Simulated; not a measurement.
# O2C2H4, a composed functional: a self-consistent calculation at fixed positions

Program: an electronic-structure code (development build), plane waves with its own PAW datasets. The system is an isolated atom, molecule or cluster in a periodic box.

## Input

Lengths are in Å, energies in eV and positions fractional. Keys for the starting density, mixing and convergence are left out.

```yaml
crystal:
  lattice:
    - [11.01145, 0.0, 0.0]
    - [0.0, 12.051639, 0.0]
    - [0.0, 0.0, 11.301296]
  atoms:
    - { symbol: O, position: [0.614953146, 0.463115996, 0.624828505] }
    - { symbol: C, position: [0.557905919, 0.505228812, 0.539603558] }
    - { symbol: C, position: [0.476354653, 0.43699081, 0.464956351] }
    - { symbol: O, position: [0.584410786, 0.617849803, 0.516405257] }
    - { symbol: H, position: [0.385046854, 0.441036774, 0.498879397] }
    - { symbol: H, position: [0.478104061, 0.468781288, 0.375171495] }
    - { symbol: H, position: [0.508916356, 0.351813076, 0.461810963] }
    - { symbol: H, position: [0.504557178, 0.648186924, 0.495301513] }
kpoints:
  mp_grid: { grid: [1, 1, 1], shift: [0.0, 0.0, 0.0] }
magnetization:
  spin_polarized: false
scf:
  occupations: { method: gaussian, width: 0.0144 }
  lower_state_search: "off"
hamiltonian:
  pseudopotentials: { kind: paw }
  xc: { exchange: { rpbe: 0.17, pbe: 0.83 }, correlation: pbe }
basis:
  ecutwfc: 420
```

## Result

- Free energy: -1700.7603 eV per cell, -212.5950 eV per atom (its zero depends on the PAW datasets)
- Energy extrapolated to zero smearing: -1700.7603 eV per cell
- Valence electrons: 24
- k-points at the start of the run: 1
- Spin: not polarised

Electrons near each atom are the smooth valence density's integral over a sphere (radii in Å: O 0.95, C 1.06, H 0.66). The spheres may overlap, only waves up to 11 Å⁻¹ are summed, and the values aren't ionic charges.

| Atom | Electrons |
|---|---|
| O 1 | 5.87 |
| C 2 | 5.15 |
| C 3 | 4.72 |
| O 4 | 5.92 |
| H 5 | 0.88 |
| H 6 | 0.88 |
| H 7 | 0.87 |
| H 8 | 1.02 |

Long-wave Fourier components of the smooth valence density, as its integral over the cell times exp(-iG·r), in electrons:

| h k l | d, Å | Re | Im |
|---|---|---|---|
| 0 1 0 | 12.052 | -20.5 | 0.67 |
| 0 0 1 | 11.301 | -20.9 | 4.14 |
| 1 0 0 | 11.011 | -20.3 | 7.25 |
| 0 1 1 | 8.244 | 17.6 | -5.07 |
| 0 1 -1 | 8.244 | 17.7 | 2.76 |
| 1 1 0 | 8.129 | 15.6 | -6.73 |
| 1 -1 0 | 8.129 | 18.9 | -5.65 |
| 1 0 1 | 7.887 | 14.2 | -8.69 |
| 1 0 -1 | 7.887 | 21.5 | -3.02 |
| 1 1 1 | 6.599 | -9.59 | 8.99 |
| 1 1 -1 | 6.599 | -16.8 | 2.65 |
| 1 -1 1 | 6.599 | -13.7 | 6.19 |
| 1 -1 -1 | 6.599 | -20.0 | 1.77 |
| 0 2 0 | 6.026 | 12.3 | 0.26 |

This state isn't known to be the ground state.
